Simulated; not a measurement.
# Bi2CaC2O8, r2SCAN: a self-consistent calculation at fixed positions

Program: an electronic-structure code (development build), plane waves with its own PAW datasets. The cell is a slab in vacuum. It was generated, and needn't be a real material.

## Input

Lengths are in Å, energies in eV and positions fractional. Keys for the starting density, mixing and convergence are left out.

```yaml
crystal:
  lattice:
    - [4.005753, 0.0, 0.0]
    - [2.458357, 11.495227, 0.0]
    - [0.0, 0.0, 20.44797308]
  atoms:
    - { symbol: Bi, position: [0.630352, 0.675055, 0.58431088] }
    - { symbol: Bi, position: [0.279495, 0.41838, 0.51629769] }
    - { symbol: Ca, position: [0.472468, 0.045012, 0.55101494] }
    - { symbol: C, position: [0.895727, 0.186617, 0.44399808] }
    - { symbol: C, position: [0.063752, 0.847869, 0.47655378] }
    - { symbol: O, position: [0.709417, 0.514057, 0.50662611] }
    - { symbol: O, position: [0.252159, 0.511981, 0.41568912] }
    - { symbol: O, position: [0.884719, 0.183061, 0.57949979] }
    - { symbol: O, position: [0.916231, 0.150851, 0.50127837] }
    - { symbol: O, position: [0.01962, 0.911946, 0.52714959] }
    - { symbol: O, position: [0.067626, 0.875068, 0.4200474] }
    - { symbol: O, position: [0.849091, 0.309982, 0.43024889] }
    - { symbol: O, position: [0.114392, 0.729227, 0.48881129] }
kpoints:
  mp_grid: { grid: [5, 2, 1], shift: [0.5, 0.0, 0.0] }
magnetization:
  spin_polarized: false
scf:
  occupations: { method: fermi_dirac }
  lower_state_search: "off"
hamiltonian:
  pseudopotentials: { kind: paw }
  xc: r2scan
efield:
  axis: 3
  dipole_correction: true
  amplitude: -0.038
basis:
  ecutwfc: 500
```

## Result

- Free energy: -31679.4774 eV per cell, -2436.8829 eV per atom (its zero depends on the PAW datasets)
- Energy extrapolated to zero smearing: -31679.3189 eV per cell
- Valence electrons: 96
- k-points at the start of the run: 6
- Spin: not polarised

Electrons near each atom are the smooth valence density's integral over a sphere (radii in Å: Bi 1.40, Ca 1.40, C 1.06, O 0.95). The spheres may overlap, only waves up to 11 Å⁻¹ are summed, and the values aren't ionic charges.

| Atom | Electrons |
|---|---|
| Bi 1 | 12.51 |
| Bi 2 | 12.54 |
| Ca 3 | 8.25 |
| C 4 | 4.66 |
| C 5 | 6.06 |
| O 6 | 5.49 |
| O 7 | 5.22 |
| O 8 | 5.47 |
| O 9 | 5.98 |
| O 10 | 6.00 |
| O 11 | 5.97 |
| O 12 | 5.59 |
| O 13 | 5.67 |

Long-wave Fourier components of the smooth valence density, as its integral over the cell times exp(-iG·r), in electrons:

| h k l | d, Å | Re | Im |
|---|---|---|---|
| 0 0 1 | 20.448 | -88.9 | 5.13 |
| 0 1 0 | 11.495 | -5.92 | 1.08 |
| 0 0 2 | 10.224 | 70.1 | -8.82 |
| 0 1 1 | 10.020 | 2.29 | 0.97 |
| 0 1 -1 | 10.020 | 8.22 | -1.52 |
| 0 1 2 | 7.639 | 0.99 | -4.12 |
| 0 1 -2 | 7.639 | -8.28 | 0.84 |
| 0 0 3 | 6.816 | -45.2 | 10.4 |
| 0 1 3 | 5.863 | -2.39 | 7.08 |
| 0 1 -3 | 5.863 | 6.39 | 0.02 |
| 0 2 0 | 5.748 | 0.96 | -1.43 |
| 0 2 1 | 5.533 | 8.07 | -1.55 |
| 0 2 -1 | 5.533 | -11.7 | 2.12 |
| 0 0 4 | 5.112 | 21.1 | -10.3 |

This state isn't known to be the ground state.
